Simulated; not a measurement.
# Mn4O4, PBE: a self-consistent calculation at fixed positions

Program: an electronic-structure code (development build), plane waves with its own PAW datasets. The cell is disordered. It was generated, and needn't be a real material.

## Input

Lengths are in Å, energies in eV and positions fractional. Keys for the starting density, mixing and convergence are left out.

```yaml
crystal:
  lattice:
    - [4.445189, 0.015117, 0.341607]
    - [-0.749749, 4.536235, 0.629795]
    - [-0.431821, -0.970332, 4.768962]
  atoms:
    - { symbol: Mn, position: [0.996688, 0.651519, 0.010343] }
    - { symbol: Mn, position: [0.708948, 0.761961, 0.487899] }
    - { symbol: Mn, position: [0.627266, 0.071163, 0.054276] }
    - { symbol: Mn, position: [0.138671, 0.160809, 0.744392] }
    - { symbol: O, position: [0.189385, 0.593384, 0.459729] }
    - { symbol: O, position: [0.056425, 0.245746, 0.300564] }
    - { symbol: O, position: [0.619353, 0.38163, 0.733665] }
    - { symbol: O, position: [0.415832, 0.485575, 0.163942] }
kpoints:
  mp_grid: { grid: [4, 4, 4], shift: [0.5, 0.0, 0.5] }
magnetization:
  spin_polarized: false
scf:
  occupations: { method: fermi_dirac }
  lower_state_search: "off"
hamiltonian:
  pseudopotentials: { kind: paw }
  xc: pbe
basis:
  ecutwfc: 420
```

## Result

- Free energy: -17848.5511 eV per cell, -2231.0689 eV per atom (its zero depends on the PAW datasets)
- Energy extrapolated to zero smearing: -17848.2712 eV per cell
- Valence electrons: 84
- k-points at the start of the run: 32
- Spin: not polarised

Electrons near each atom are the smooth valence density's integral over a sphere (radii in Å: Mn 1.40, O 0.95). The spheres may overlap, only waves up to 11 Å⁻¹ are summed, and the values aren't ionic charges.

| Atom | Electrons |
|---|---|
| Mn 1 | 14.08 |
| Mn 2 | 14.09 |
| Mn 3 | 14.14 |
| Mn 4 | 14.07 |
| O 5 | 5.39 |
| O 6 | 5.40 |
| O 7 | 5.46 |
| O 8 | 5.41 |

Long-wave Fourier components of the smooth valence density, as its integral over the cell times exp(-iG·r), in electrons:

| h k l | d, Å | Re | Im |
|---|---|---|---|
| 0 0 1 | 4.879 | 7.02 | 1.15 |
| 0 1 0 | 4.584 | -1.51 | 0.36 |
| 1 0 0 | 4.409 | 7.07 | 6.06 |
| 1 -1 0 | 3.443 | 7.44 | 4.06 |
| 0 1 -1 | 3.428 | -4.52 | -11.4 |
| 1 0 -1 | 3.306 | -2.54 | -4.15 |
| 0 1 1 | 3.261 | 11.6 | -2.75 |
| 1 0 1 | 3.237 | 5.64 | 5.01 |
| 1 1 0 | 2.966 | -15.0 | 8.96 |
| 1 -1 1 | 2.841 | -9.88 | -1.32 |
| 1 -1 -1 | 2.786 | -28.3 | -19.1 |
| 1 1 -1 | 2.588 | -9.84 | 15.0 |
| 1 1 1 | 2.483 | 12.8 | 17.4 |
| 0 0 2 | 2.440 | 10.6 | -6.02 |

This state isn't known to be the ground state.
